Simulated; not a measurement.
# Sn4O8, a composed functional: a self-consistent calculation at fixed positions

Program: an electronic-structure code (development build), plane waves with its own PAW datasets. The cell is a known structure type with other elements put in, at an estimated volume, with no exact symmetry. It was generated, and needn't be a real material.

## Input

Lengths are in Å, energies in eV and positions fractional. Keys for the starting density, mixing and convergence are left out.

```yaml
crystal:
  lattice:
    - [4.86102503, 0.06976558, 0.14725891]
    - [0.06976558, 4.8369452, 0.18990845]
    - [0.19807487, 0.25544139, 6.62240093]
  atoms:
    - { symbol: Sn, position: [0.00077, 0.016757, 0.999097] }
    - { symbol: Sn, position: [0.010725, 0.988401, 0.50855] }
    - { symbol: Sn, position: [0.516484, 0.51445, 0.269184] }
    - { symbol: Sn, position: [0.505296, 0.50704, 0.745711] }
    - { symbol: O, position: [0.306507, 0.318662, 0.974623] }
    - { symbol: O, position: [0.315437, 0.29739, 0.494213] }
    - { symbol: O, position: [0.234242, 0.808655, 0.256334] }
    - { symbol: O, position: [0.201275, 0.817606, 0.760917] }
    - { symbol: O, position: [0.738701, 0.701997, 0.990135] }
    - { symbol: O, position: [0.697019, 0.690512, 0.482225] }
    - { symbol: O, position: [0.825962, 0.200948, 0.249765] }
    - { symbol: O, position: [0.802958, 0.184558, 0.73612] }
kpoints:
  mp_grid: { grid: [4, 4, 3], shift: [0.5, 0.5, 0.0] }
magnetization:
  spin_polarized: false
scf:
  occupations: { method: cold, width: 0.0121 }
  lower_state_search: "off"
hamiltonian:
  pseudopotentials: { kind: paw }
  xc: { exchange: r2scan, correlation: pbe }
basis:
  ecutwfc: 500
```

## Result

- Free energy: -28702.8500 eV per cell, -2391.9042 eV per atom (its zero depends on the PAW datasets)
- Energy extrapolated to zero smearing: -28702.8500 eV per cell
- Valence electrons: 104
- k-points at the start of the run: 24
- Spin: not polarised

Electrons near each atom are the smooth valence density's integral over a sphere (radii in Å: Sn 1.40, O 0.95). The spheres may overlap, only waves up to 11 Å⁻¹ are summed, and the values aren't ionic charges.

| Atom | Electrons |
|---|---|
| Sn 1 | 12.39 |
| Sn 2 | 12.35 |
| Sn 3 | 12.62 |
| Sn 4 | 12.46 |
| O 5 | 5.76 |
| O 6 | 5.77 |
| O 7 | 5.77 |
| O 8 | 5.79 |
| O 9 | 5.71 |
| O 10 | 5.81 |
| O 11 | 5.75 |
| O 12 | 5.78 |

Long-wave Fourier components of the smooth valence density, as its integral over the cell times exp(-iG·r), in electrons:

| h k l | d, Å | Re | Im |
|---|---|---|---|
| 0 0 1 | 6.599 | -2.07 | 1.17 |
| 1 0 0 | 4.853 | 0.24 | 0.48 |
| 0 1 0 | 4.825 | 0.51 | 1.03 |
| 0 1 1 | 4.045 | 2.19 | 0.27 |
| 1 0 1 | 4.024 | 4.09 | 0.95 |
| 1 0 -1 | 3.805 | 1.96 | -0.59 |
| 0 1 -1 | 3.760 | -0.15 | -1.82 |
| 1 1 0 | 3.466 | 38.9 | -3.92 |
| 1 -1 0 | 3.379 | 38.9 | -0.54 |
| 0 0 2 | 3.299 | -0.08 | 4.51 |
| 1 1 1 | 3.198 | -5.60 | 1.40 |
| 1 -1 -1 | 3.023 | -2.04 | 0.14 |
| 1 -1 1 | 2.992 | -0.08 | 2.98 |
| 1 1 -1 | 2.953 | 1.30 | 0.24 |

This state isn't known to be the ground state.
